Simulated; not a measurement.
# LaSi, PBE with spin-orbit coupling: a self-consistent calculation at fixed positions

Program: an electronic-structure code (development build), plane waves with its own PAW datasets. The cell is a known structure type with other elements put in, then strained and with its atoms displaced. It was generated, and needn't be a real material.

## Input

Lengths are in Å, energies in eV and positions fractional. Keys for the starting density, mixing and convergence are left out.

```yaml
crystal:
  lattice:
    - [3.699325, -0.03493, 0.027129]
    - [-0.03493, 3.674843, 0.016614]
    - [0.027129, 0.016614, 3.625937]
  atoms:
    - { symbol: La, position: [0.534074, 0.494999, 0.514329] }
    - { symbol: Si, position: [0.010973, 0.991131, 0.991071] }
kpoints:
  mp_grid: { grid: [5, 5, 5], shift: [0.0, 0.5, 0.0] }
magnetization:
  noncollinear: true
  spin_orbit: true
scf:
  occupations: { method: cold, width: 0.0526 }
hamiltonian:
  pseudopotentials: { kind: paw_fr }
  xc: pbe
basis:
  ecutwfc: 420
```

## Result

- Free energy: -6892.0380 eV per cell, -3446.0190 eV per atom (its zero depends on the PAW datasets)
- Energy extrapolated to zero smearing: -6892.0381 eV per cell
- Valence electrons: 15
- k-points at the start of the run: 63
- Spin: spinor wavefunctions, with every site's spin moment under 0.01 μB

Electrons near each atom are the smooth valence density's integral over a sphere (radii in Å: La 1.40, Si 1.40). The spheres may overlap, only waves up to 11 Å⁻¹ are summed, and the values aren't ionic charges.

| Atom | Electrons |
|---|---|
| La 1 | 8.28 |
| Si 2 | 3.18 |

Long-wave Fourier components of the smooth valence density, as its integral over the cell times exp(-iG·r), in electrons:

| h k l | d, Å | Re | Im |
|---|---|---|---|
| 1 0 0 | 3.699 | -3.52 | 1.05 |
| 0 1 0 | 3.674 | -3.61 | -0.07 |
| 0 0 1 | 3.626 | -3.54 | 0.59 |
| 1 -1 0 | 2.632 | 3.65 | -0.83 |
| 1 0 1 | 2.609 | 3.53 | -0.91 |
| 0 1 1 | 2.593 | 3.60 | -0.10 |
| 1 1 0 | 2.582 | 3.50 | -0.54 |
| 1 0 -1 | 2.570 | 3.48 | -0.43 |
| 0 1 -1 | 2.569 | 3.49 | 0.35 |
| 1 -1 1 | 2.134 | -1.70 | 0.61 |
| 1 -1 -1 | 2.126 | -1.78 | 0.28 |
| 1 1 1 | 2.120 | -1.73 | 0.50 |
| 1 1 -1 | 2.087 | -1.75 | 0.16 |
| 2 0 0 | 1.849 | 0.80 | -0.39 |

This state isn't known to be the ground state.
